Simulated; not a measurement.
# Pd4Al2Ca4, r2SCAN: a self-consistent calculation at fixed positions

Program: an electronic-structure code (development build), plane waves with its own PAW datasets. The cell is disordered. It was generated, and needn't be a real material.

## Input

Lengths are in Å, energies in eV and positions fractional. Keys for the starting density, mixing and convergence are left out.

```yaml
crystal:
  lattice:
    - [5.835166, 1.367448, 0.424256]
    - [0.171249, 5.565098, 1.36976]
    - [0.036235, -1.072179, 7.418974]
  atoms:
    - { symbol: Pd, position: [0.918018, 0.691221, 0.845573] }
    - { symbol: Pd, position: [0.72783, 0.066905, 0.586774] }
    - { symbol: Pd, position: [0.829146, 0.458261, 0.17435] }
    - { symbol: Pd, position: [0.307229, 0.418883, 0.605715] }
    - { symbol: Al, position: [0.858417, 0.479974, 0.54911] }
    - { symbol: Al, position: [0.922456, 0.22148, 0.851708] }
    - { symbol: Ca, position: [0.384393, 0.891037, 0.842451] }
    - { symbol: Ca, position: [0.394684, 0.361298, 0.049558] }
    - { symbol: Ca, position: [0.460121, 0.813819, 0.376114] }
    - { symbol: Ca, position: [0.943119, 0.919397, 0.228512] }
kpoints:
  mp_grid: { grid: [3, 3, 3], shift: [0.0, 0.0, 0.0] }
magnetization:
  spin_polarized: false
scf:
  occupations: { method: fermi_dirac, width: 0.0955 }
  lower_state_search: "off"
hamiltonian:
  pseudopotentials: { kind: paw }
  xc: r2scan
basis:
  ecutwfc: 500
```

## Result

- Free energy: -36313.1593 eV per cell, -3631.3159 eV per atom (its zero depends on the PAW datasets)
- Energy extrapolated to zero smearing: -36313.0752 eV per cell
- Valence electrons: 118
- k-points at the start of the run: 14
- Spin: not polarised

Electrons near each atom are the smooth valence density's integral over a sphere (radii in Å: Pd 1.40, Al 1.40, Ca 1.40). The spheres may overlap, only waves up to 11 Å⁻¹ are summed, and the values aren't ionic charges.

| Atom | Electrons |
|---|---|
| Pd 1 | 17.21 |
| Pd 2 | 17.24 |
| Pd 3 | 17.23 |
| Pd 4 | 17.14 |
| Al 5 | 1.97 |
| Al 6 | 2.00 |
| Ca 7 | 8.42 |
| Ca 8 | 8.37 |
| Ca 9 | 8.46 |
| Ca 10 | 8.45 |

Long-wave Fourier components of the smooth valence density, as its integral over the cell times exp(-iG·r), in electrons:

| h k l | d, Å | Re | Im |
|---|---|---|---|
| 0 0 1 | 7.459 | -3.11 | 10.3 |
| 1 0 0 | 5.790 | 3.94 | 15.7 |
| 0 1 0 | 5.504 | -10.7 | 4.59 |
| 1 1 0 | 4.649 | -10.2 | 20.0 |
| 0 1 1 | 4.632 | -15.3 | 14.2 |
| 1 0 1 | 4.611 | 23.6 | -0.80 |
| 1 0 -1 | 4.537 | 4.18 | 5.65 |
| 0 1 -1 | 4.250 | -8.25 | 4.13 |
| 1 1 1 | 4.114 | -33.5 | -25.0 |
| 1 1 -1 | 3.796 | 18.2 | -5.49 |
| 0 0 2 | 3.730 | -6.17 | -16.2 |
| 1 -1 0 | 3.548 | -2.53 | -0.13 |
| 1 -1 -1 | 3.265 | 7.62 | -31.6 |
| 0 1 2 | 3.225 | -32.8 | -0.01 |

This state isn't known to be the ground state.
